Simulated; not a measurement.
# LaRu2Si2, a composed functional: a self-consistent calculation at fixed positions

Program: an electronic-structure code (development build), plane waves with its own PAW datasets. The cell matches entry 1538187 of the Crystallography Open Database, at 1.049 times its volume per atom.

## Input

Lengths are in Å, energies in eV and positions fractional. Keys for the starting density, mixing and convergence are left out.

```yaml
crystal:
  lattice:
    - [-2.14352543, 2.14352543, 5.05483083]
    - [2.14352543, -2.14352543, 5.05483083]
    - [2.14352543, 2.14352543, -5.05483083]
  atoms:
    - { symbol: La, position: [0.0, 0.0, 0.0] }
    - { symbol: Ru, position: [0.75, 0.25, 0.5] }
    - { symbol: Ru, position: [0.25, 0.75, 0.5] }
    - { symbol: Si, position: [0.375, 0.375, 0.0] }
    - { symbol: Si, position: [0.625, 0.625, 0.0] }
kpoints:
  mp_grid: { grid: [5, 5, 6], shift: [0.0, 0.0, 0.5] }
magnetization:
  spin_polarized: false
scf:
  occupations: { method: fermi_dirac }
  lower_state_search: "off"
hamiltonian:
  pseudopotentials: { kind: paw }
  xc: { exchange: rpw86, correlation: lyp }
basis:
  ecutwfc: 420
```

## Result

- Free energy: -19439.4328 eV per cell, -3887.8866 eV per atom (its zero depends on the PAW datasets)
- Energy extrapolated to zero smearing: -19439.3815 eV per cell
- Valence electrons: 51
- k-points at the start of the run: 45
- Spin: not polarised

Electrons near each atom are the smooth valence density's integral over a sphere (radii in Å: La 1.40, Ru 1.40, Si 1.40). The spheres may overlap, only waves up to 11 Å⁻¹ are summed, and the values aren't ionic charges.

| Atom | Electrons |
|---|---|
| La 1 | 8.23 |
| Ru 2 | 15.24 |
| Ru 3 | 15.24 |
| Si 4 | 3.72 |
| Si 5 | 3.72 |

Long-wave Fourier components of the smooth valence density, as its integral over the cell times exp(-iG·r), in electrons:

| h k l | d, Å | Re | Im |
|---|---|---|---|
| 1 1 -1 | 5.055 | -19.3 | 0.00 |
| 1 0 -1 | 3.947 | 3.09 | 0.00 |
| 0 1 0 | 3.947 | 3.09 | 0.00 |
| 0 1 -1 | 3.947 | 3.09 | 0.00 |
| 1 0 0 | 3.947 | 3.09 | 0.00 |
| 1 -1 0 | 3.031 | -13.2 | 0.00 |
| 0 0 1 | 3.031 | -13.2 | 0.00 |
| 1 2 -2 | 2.649 | 4.22 | 0.00 |
| 1 2 -1 | 2.649 | 4.22 | 0.00 |
| 2 1 -2 | 2.649 | 4.22 | 0.00 |
| 2 1 -1 | 2.649 | 4.22 | 0.00 |
| 0 2 -1 | 2.600 | 19.7 | 0.00 |
| 1 1 -2 | 2.600 | 19.7 | 0.00 |
| 2 0 -1 | 2.600 | 19.7 | 0.00 |

This state isn't known to be the ground state.
